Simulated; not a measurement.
# LaPt2Si2, a composed functional: a self-consistent calculation at fixed positions

Program: an electronic-structure code (development build), plane waves with its own PAW datasets. The cell is a known structure type with other elements put in, at an estimated volume. It was generated, and needn't be a real material.

## Input

Lengths are in Å, energies in eV and positions fractional. Keys for the starting density, mixing and convergence are left out.

```yaml
crystal:
  lattice:
    - [0.0, 4.277158, 0.0]
    - [4.277158, 0.0, 0.0]
    - [2.138579, 2.138579, -4.931805]
  atoms:
    - { symbol: La, position: [0.0, 0.0, 0.0] }
    - { symbol: Pt, position: [0.75, 0.25, 0.5] }
    - { symbol: Pt, position: [0.25, 0.75, 0.5] }
    - { symbol: Si, position: [0.375, 0.375, 0.25] }
    - { symbol: Si, position: [0.625, 0.625, 0.75] }
kpoints:
  mp_grid: { grid: [3, 3, 2], shift: [0, 0, 0] }
magnetization:
  spin_polarized: false
scf:
  occupations: { method: fermi_dirac }
hamiltonian:
  pseudopotentials: { kind: paw }
  xc: { preset: r2scan0, exx: 0.193 }
basis:
  ecutwfc: 500
```

## Result

The hybrid ran on the mesh above. Its free energy and density were then corrected to a 5×5×4 mesh, by adding the change that an r2SCAN run showed between the two meshes.

- Free energy: -32616.3460 eV per cell, -6523.2692 eV per atom (its zero depends on the PAW datasets)
- Valence electrons: 55
- k-points at the start of the run: 8
- Spin: not polarised

Electrons near each atom are the smooth valence density's integral over a sphere (radii in Å: La 1.40, Pt 1.40, Si 1.40). The spheres may overlap, only waves up to 11 Å⁻¹ are summed, and the values aren't ionic charges.

| Atom | Electrons |
|---|---|
| La 1 | 8.19 |
| Pt 2 | 17.28 |
| Pt 3 | 17.28 |
| Si 4 | 3.72 |
| Si 5 | 3.72 |

Long-wave Fourier components of the smooth valence density, as its integral over the cell times exp(-iG·r), in electrons:

| h k l | d, Å | Re | Im |
|---|---|---|---|
| 0 0 1 | 4.932 | -22.3 | 0.00 |
| 0 1 0 | 3.924 | 3.11 | 0.00 |
| 0 1 1 | 3.924 | 3.11 | 0.00 |
| 1 0 0 | 3.924 | 3.11 | 0.00 |
| 1 0 1 | 3.924 | 3.11 | 0.00 |
| 1 1 1 | 3.024 | -15.9 | 0.00 |
| 1 -1 0 | 3.024 | -15.9 | 0.00 |
| 0 1 2 | 2.607 | 3.84 | 0.00 |
| 0 1 -1 | 2.607 | 3.85 | 0.00 |
| 1 0 2 | 2.607 | 3.84 | 0.00 |
| 1 0 -1 | 2.607 | 3.85 | 0.00 |
| 1 1 0 | 2.578 | 21.5 | 0.00 |
| 1 1 2 | 2.578 | 21.5 | 0.00 |
| 1 -1 1 | 2.578 | 21.5 | 0.00 |

This state isn't known to be the ground state.
